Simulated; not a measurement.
# HfF6Rb2, LC-ωPBE: a self-consistent calculation at fixed positions

Program: an electronic-structure code (development build), plane waves with its own PAW datasets. The cell is strained, with displaced atoms. It was generated, and needn't be a real material.

## Input

Lengths are in Å, energies in eV and positions fractional. Keys for the starting density, mixing and convergence are left out.

```yaml
crystal:
  lattice:
    - [6.154452, -0.146934, -0.014482]
    - [-3.204475, 5.112376, 0.156961]
    - [-0.011368, 0.135706, 4.951812]
  atoms:
    - { symbol: Hf, position: [0.990064, 0.988551, 0.995063] }
    - { symbol: F, position: [0.171468, 0.830064, 0.212998] }
    - { symbol: F, position: [0.17201, 0.31257, 0.197537] }
    - { symbol: F, position: [0.661723, 0.821362, 0.220589] }
    - { symbol: F, position: [0.823338, 0.146675, 0.780089] }
    - { symbol: F, position: [0.327019, 0.15228, 0.790541] }
    - { symbol: F, position: [0.83826, 0.679729, 0.773212] }
    - { symbol: Rb, position: [0.343586, 0.689822, 0.684118] }
    - { symbol: Rb, position: [0.683078, 0.350005, 0.30204] }
kpoints:
  mp_grid: { grid: [2, 2, 3], shift: [0, 0, 0] }
magnetization:
  spin_polarized: false
scf:
  occupations: { method: fermi_dirac }
hamiltonian:
  pseudopotentials: { kind: paw }
  xc: lc_wpbe
basis:
  ecutwfc: 420
```

## Result

The hybrid ran on the mesh above. Its free energy and density were then corrected to a 4×4×4 mesh, by adding the change that a PBE run showed between the two meshes.

- Free energy: -27120.5965 eV per cell, -3013.3996 eV per atom (its zero depends on the PAW datasets)
- Valence electrons: 86
- k-points at the start of the run: 8
- Spin: not polarised

Electrons near each atom are the smooth valence density's integral over a sphere (radii in Å: Hf 1.40, F 0.96, Rb 1.40). The spheres may overlap, only waves up to 11 Å⁻¹ are summed, and the values aren't ionic charges.

| Atom | Electrons |
|---|---|
| Hf 1 | 24.49 |
| F 2 | 6.75 |
| F 3 | 6.78 |
| F 4 | 6.77 |
| F 5 | 6.76 |
| F 6 | 6.77 |
| F 7 | 6.78 |
| Rb 8 | 7.47 |
| Rb 9 | 7.46 |

Long-wave Fourier components of the smooth valence density, as its integral over the cell times exp(-iG·r), in electrons:

| h k l | d, Å | Re | Im |
|---|---|---|---|
| 1 -1 0 | 5.364 | 22.6 | -0.91 |
| 1 0 0 | 5.135 | 21.4 | 1.49 |
| 0 1 0 | 5.029 | 23.8 | 3.29 |
| 0 0 1 | 4.946 | 25.5 | 0.69 |
| 1 -1 -1 | 3.696 | 21.8 | -0.25 |
| 0 1 1 | 3.631 | 23.3 | 2.75 |
| 1 0 1 | 3.611 | 20.0 | 0.47 |
| 1 -1 1 | 3.578 | 24.0 | -0.25 |
| 1 0 -1 | 3.515 | 23.9 | -0.86 |
| 0 1 -1 | 3.430 | 20.6 | -2.94 |
| 2 -1 0 | 3.074 | 14.7 | 0.17 |
| 1 -2 0 | 3.006 | 14.7 | 0.85 |
| 1 1 0 | 2.885 | 13.7 | 0.39 |
| 2 -2 0 | 2.682 | -0.69 | 0.90 |

This state isn't known to be the ground state.
